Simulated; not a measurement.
# Au3In3Sm3, PBE: a self-consistent calculation at fixed positions

Program: an electronic-structure code (development build), plane waves with its own PAW datasets. The cell is strained, with displaced atoms. It was generated, and needn't be a real material.

## Input

Lengths are in Å, energies in eV and positions fractional. Keys for the starting density, mixing and convergence are left out.

```yaml
crystal:
  lattice:
    - [3.663739, 6.730548, -0.060704]
    - [-3.957874, 6.900367, -0.116162]
    - [0.029059, -0.053505, 4.169785]
  atoms:
    - { symbol: Au, position: [0.346039, 0.335247, 0.986613] }
    - { symbol: Au, position: [0.682828, 0.650794, 0.026348] }
    - { symbol: In, position: [0.248179, 0.761648, 0.003588] }
    - { symbol: In, position: [0.75185, 0.003151, 0.991969] }
    - { symbol: In, position: [0.986468, 0.233792, 0.990516] }
    - { symbol: Sm, position: [0.582242, 0.399155, 0.557837], spin: 5.0 }
    - { symbol: Sm, position: [0.428525, 0.996909, 0.448427], spin: 5.0 }
    - { symbol: Sm, position: [0.997295, 0.571862, 0.508656], spin: 5.0 }
    - { symbol: Au, position: [0.986914, 0.984684, 0.471824] }
kpoints:
  mp_grid: { grid: [3, 3, 4], shift: [0.0, 0.5, 0.0] }
magnetization:
  spin_polarized: true
scf:
  occupations: { method: fermi_dirac }
hamiltonian:
  pseudopotentials: { kind: paw }
  xc: pbe
basis:
  ecutwfc: 420
```

## Result

- Free energy: -80980.8393 eV per cell, -8997.8710 eV per atom (its zero depends on the PAW datasets)
- Energy extrapolated to zero smearing: -80980.4348 eV per cell
- Valence electrons: 144
- k-points at the start of the run: 19
- Spin: collinear
- Total spin moment of the cell: about 17.8 μB

Electrons near each atom are the smooth valence density's integral over a sphere (radii in Å: Au 1.40, In 1.40, Sm 1.40). The spheres may overlap, only waves up to 11 Å⁻¹ are summed, and the values aren't ionic charges. The spin moments are the program's own, from other spheres that don't overlap.

| Atom | Electrons | Spin moment, μB |
|---|---|---|
| Au 1 | 17.94 | 0.00 |
| Au 2 | 17.93 | 0.00 |
| In 3 | 11.54 | 0.00 |
| In 4 | 11.63 | 0.00 |
| In 5 | 11.53 | 0.00 |
| Sm 6 | 13.81 | 5.55 |
| Sm 7 | 13.76 | 5.62 |
| Sm 8 | 13.76 | 5.59 |
| Au 9 | 18.02 | 0.00 |

Long-wave Fourier components of the smooth valence density, as its integral over the cell times exp(-iG·r), in electrons:

| h k l | d, Å | Re | Im |
|---|---|---|---|
| 1 1 0 | 6.809 | 3.89 | 4.47 |
| 0 1 0 | 6.774 | 1.99 | -1.26 |
| 1 0 0 | 6.527 | 1.36 | 4.94 |
| 0 0 1 | 4.168 | 10.9 | -1.89 |
| 1 2 0 | 3.976 | 24.2 | -1.41 |
| 2 1 0 | 3.826 | 21.0 | -0.77 |
| 1 -1 0 | 3.808 | 17.8 | -5.48 |
| 1 1 -1 | 3.596 | -1.80 | -7.30 |
| 0 1 -1 | 3.590 | -16.2 | 6.69 |
| 1 1 1 | 3.516 | -10.9 | 1.12 |
| 1 0 -1 | 3.514 | -9.81 | 1.26 |
| 1 0 1 | 3.512 | -11.2 | -1.22 |
| 0 1 1 | 3.512 | -4.69 | -8.85 |
| 2 2 0 | 3.404 | 11.0 | 5.04 |

This state isn't known to be the ground state. An open f shell has many self-consistent states, and a run often ends in a higher one.
